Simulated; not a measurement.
# MgLi2, HSE06: a self-consistent calculation at fixed positions

Program: an electronic-structure code (development build), plane waves with its own PAW datasets. The cell is a known structure type with other elements put in, at an estimated volume. It was generated, and needn't be a real material.

## Input

Lengths are in Å, energies in eV and positions fractional. Keys for the starting density, mixing and convergence are left out.

```yaml
crystal:
  lattice:
    - [3.033109, 0.0, 0.0]
    - [-1.516555, 2.626752, 0.0]
    - [0.0, 0.0, 4.983534]
  atoms:
    - { symbol: Mg, position: [0.0, 0.0, 0.0] }
    - { symbol: Li, position: [0.33333, 0.66667, 0.25] }
    - { symbol: Li, position: [0.66667, 0.33333, 0.75] }
kpoints:
  mp_grid: { grid: [4, 4, 2], shift: [0, 0, 0] }
magnetization:
  spin_polarized: false
scf:
  occupations: { method: fermi_dirac }
hamiltonian:
  pseudopotentials: { kind: paw }
  xc: hse06
basis:
  ecutwfc: 420
```

## Result

The hybrid ran on the mesh above. Its free energy and density were then corrected to a 7×7×4 mesh, by adding the change that a PBE run showed between the two meshes.

- Free energy: -2330.3420 eV per cell, -776.7807 eV per atom (its zero depends on the PAW datasets)
- Valence electrons: 16
- k-points at the start of the run: 8
- Spin: not polarised

Electrons near each atom are the smooth valence density's integral over a sphere (radii in Å: Mg 1.40, Li 1.40). The spheres may overlap, only waves up to 11 Å⁻¹ are summed, and the values aren't ionic charges.

| Atom | Electrons |
|---|---|
| Mg 1 | 9.45 |
| Li 2 | 3.16 |
| Li 3 | 3.16 |

Long-wave Fourier components of the smooth valence density, as its integral over the cell times exp(-iG·r), in electrons:

| h k l | d, Å | Re | Im |
|---|---|---|---|
| 0 0 1 | 4.984 | 8.60 | 0.00 |
| 0 1 0 | 2.627 | 4.83 | 0.00 |
| 1 0 0 | 2.627 | 4.83 | 0.00 |
| 1 -1 0 | 2.627 | 4.83 | 0.00 |
| 0 0 2 | 2.492 | 3.27 | 0.00 |
| 0 1 1 | 2.324 | 8.85 | 0.00 |
| 0 1 -1 | 2.324 | 3.49 | 0.00 |
| 1 0 1 | 2.324 | 3.49 | 0.00 |
| 1 0 -1 | 2.324 | 8.85 | 0.00 |
| 1 -1 1 | 2.324 | 8.85 | 0.00 |
| 1 -1 -1 | 2.324 | 3.49 | 0.00 |
| 0 1 2 | 1.808 | 6.76 | 0.00 |
| 0 1 -2 | 1.808 | 6.81 | 0.00 |
| 1 0 2 | 1.808 | 6.81 | 0.00 |

This state isn't known to be the ground state.
